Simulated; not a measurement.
# Pd2F4, PBE: a self-consistent calculation at fixed positions

Program: an electronic-structure code (development build), plane waves with its own PAW datasets. The cell is a known structure type with other elements put in, at an estimated volume. It was generated, and needn't be a real material.

## Input

Lengths are in Å, energies in eV and positions fractional. Keys for the starting density, mixing and convergence are left out.

```yaml
crystal:
  lattice:
    - [3.183348, 0.0, 0.0]
    - [0.0, 4.355658, 0.0]
    - [0.424777, 0.0, 4.4115]
  atoms:
    - { symbol: Pd, position: [0.0, 0.0, 0.0] }
    - { symbol: Pd, position: [0.5, 0.5, 0.5] }
    - { symbol: F, position: [0.97, 0.3, 0.3] }
    - { symbol: F, position: [0.53, 0.8, 0.2] }
    - { symbol: F, position: [0.03, 0.7, 0.7] }
    - { symbol: F, position: [0.47, 0.2, 0.8] }
kpoints:
  mp_grid: { grid: [6, 4, 4], shift: [0.0, 0.5, 0.5] }
magnetization:
  spin_polarized: false
scf:
  occupations: { method: fermi_dirac, width: 0.0237 }
  lower_state_search: "off"
hamiltonian:
  pseudopotentials: { kind: paw }
  xc: pbe
basis:
  ecutwfc: 420
```

## Result

- Free energy: -17170.4517 eV per cell, -2861.7420 eV per atom (its zero depends on the PAW datasets)
- Energy extrapolated to zero smearing: -17170.4509 eV per cell
- Valence electrons: 64
- k-points at the start of the run: 24
- Spin: not polarised

Electrons near each atom are the smooth valence density's integral over a sphere (radii in Å: Pd 1.40, F 0.96). The spheres may overlap, only waves up to 11 Å⁻¹ are summed, and the values aren't ionic charges.

| Atom | Electrons |
|---|---|
| Pd 1 | 18.40 |
| Pd 2 | 18.40 |
| F 3 | 6.88 |
| F 4 | 6.88 |
| F 5 | 6.88 |
| F 6 | 6.88 |

Long-wave Fourier components of the smooth valence density, as the integral over the cell of the density times exp(-iG·r), in electrons:

| h k l | d, Å | Re | Im |
|---|---|---|---|
| 0 1 1 | 3.099 | 25.8 | 0.00 |
| 0 1 -1 | 3.099 | 25.8 | 0.00 |
| 1 0 1 | 2.699 | 18.5 | 0.00 |
| 1 1 0 | 2.562 | 14.3 | 0.00 |
| 1 -1 0 | 2.562 | 14.3 | 0.00 |
| 1 0 -1 | 2.464 | 10.4 | 0.00 |
| 1 1 1 | 2.294 | -16.9 | 0.00 |
| 1 -1 1 | 2.294 | 16.9 | 0.00 |
| 0 0 2 | 2.206 | 3.02 | 0.00 |
| 0 2 0 | 2.178 | 2.92 | 0.00 |
| 1 1 -1 | 2.145 | 14.3 | 0.00 |
| 1 -1 -1 | 2.145 | -14.3 | 0.00 |
| 0 1 2 | 1.968 | 8.94 | 0.00 |
| 0 1 -2 | 1.968 | -8.94 | 0.00 |

This state isn't known to be the ground state.
